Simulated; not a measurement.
# O6PrTa2, PBE +U: a self-consistent calculation at fixed positions

Program: an electronic-structure code (development build), plane waves with its own PAW datasets. The cell is a known structure type with other elements put in, at an estimated volume. It was generated, and needn't be a real material.

## Input

Lengths are in Å, energies in eV and positions fractional. Keys for the starting density, mixing and convergence are left out.

```yaml
crystal:
  lattice:
    - [3.80696768, 0.0, 0.0]
    - [0.0, 3.80696768, 0.0]
    - [0.0, 0.0, 7.65497923]
  atoms:
    - { symbol: O, position: [0.0, 0.5, 0.221] }
    - { symbol: O, position: [0.0, 0.5, 0.779] }
    - { symbol: O, position: [0.5, 0.5, 0.5] }
    - { symbol: O, position: [0.5, 0.5, 0.0] }
    - { symbol: Pr, position: [0.0, 0.0, 0.0] }
    - { symbol: O, position: [0.5, 0.0, 0.224] }
    - { symbol: O, position: [0.5, 0.0, 0.776] }
    - { symbol: Ta, position: [0.5, 0.5, 0.2595] }
    - { symbol: Ta, position: [0.5, 0.5, 0.7405] }
kpoints:
  mp_grid: { grid: [5, 5, 3], shift: [0.0, 0.0, 0.5] }
magnetization:
  spin_polarized: true
scf:
  occupations: { method: fermi_dirac }
hamiltonian:
  pseudopotentials: { kind: paw }
  xc: pbe
  hubbard:
    projectors: all-electron-ortho-atomic
    sites: [{ species: Pr, l: f, u_eff: 4.6 }]
basis:
  ecutwfc: 420
```

## Result

- Free energy: -30213.5328 eV per cell, -3357.0592 eV per atom (its zero depends on the PAW datasets)
- Energy extrapolated to zero smearing: -30213.4846 eV per cell
- Valence electrons: 75
- k-points at the start of the run: 38 (the crystal's symmetry wasn't imposed)
- Spin: collinear
- Total spin moment of the cell: about 2.4 μB

Electrons near each atom are the smooth valence density's integral over a sphere (radii in Å: O 0.95, Pr 1.40, Ta 1.40). The spheres may overlap, only waves up to 11 Å⁻¹ are summed, and the values aren't ionic charges. The spin moments are the program's own, from other spheres that don't overlap.

| Atom | Electrons | Spin moment, μB |
|---|---|---|
| O 1 | 5.91 | 0.00 |
| O 2 | 5.91 | 0.00 |
| O 3 | 5.93 | 0.00 |
| O 4 | 5.89 | -0.01 |
| Pr 5 | 10.49 | 2.11 |
| O 6 | 5.91 | 0.00 |
| O 7 | 5.91 | 0.00 |
| Ta 8 | 12.62 | 0.02 |
| Ta 9 | 12.62 | 0.02 |

Eigenvalues of the Hubbard occupation matrices (spin up; spin down):

- Pr 5 4f: 0.01 0.02 0.02 0.02 0.22 1.00 1.00; 0.00 0.00 0.01 0.01 0.01 0.01 0.02

Long-wave Fourier components of the smooth valence density, as its integral over the cell times exp(-iG·r), in electrons:

| h k l | d, Å | Re | Im |
|---|---|---|---|
| 0 0 1 | 7.655 | 13.7 | 0.00 |
| 0 0 2 | 3.828 | -17.6 | 0.00 |
| 0 1 0 | 3.807 | -18.9 | 0.00 |
| 1 0 0 | 3.807 | -18.9 | 0.00 |
| 0 1 1 | 3.409 | 7.30 | 0.00 |
| 0 1 -1 | 3.409 | 7.30 | 0.00 |
| 1 0 1 | 3.409 | 7.67 | 0.00 |
| 1 0 -1 | 3.409 | 7.67 | 0.00 |
| 0 1 2 | 2.699 | 7.68 | 0.00 |
| 0 1 -2 | 2.699 | 7.68 | 0.00 |
| 1 0 2 | 2.699 | 7.90 | 0.00 |
| 1 0 -2 | 2.699 | 7.90 | 0.00 |
| 1 1 0 | 2.692 | 7.77 | 0.00 |
| 1 -1 0 | 2.692 | 7.77 | 0.00 |

This state isn't known to be the ground state. An open f shell has many self-consistent states, and a run often ends in a higher one.
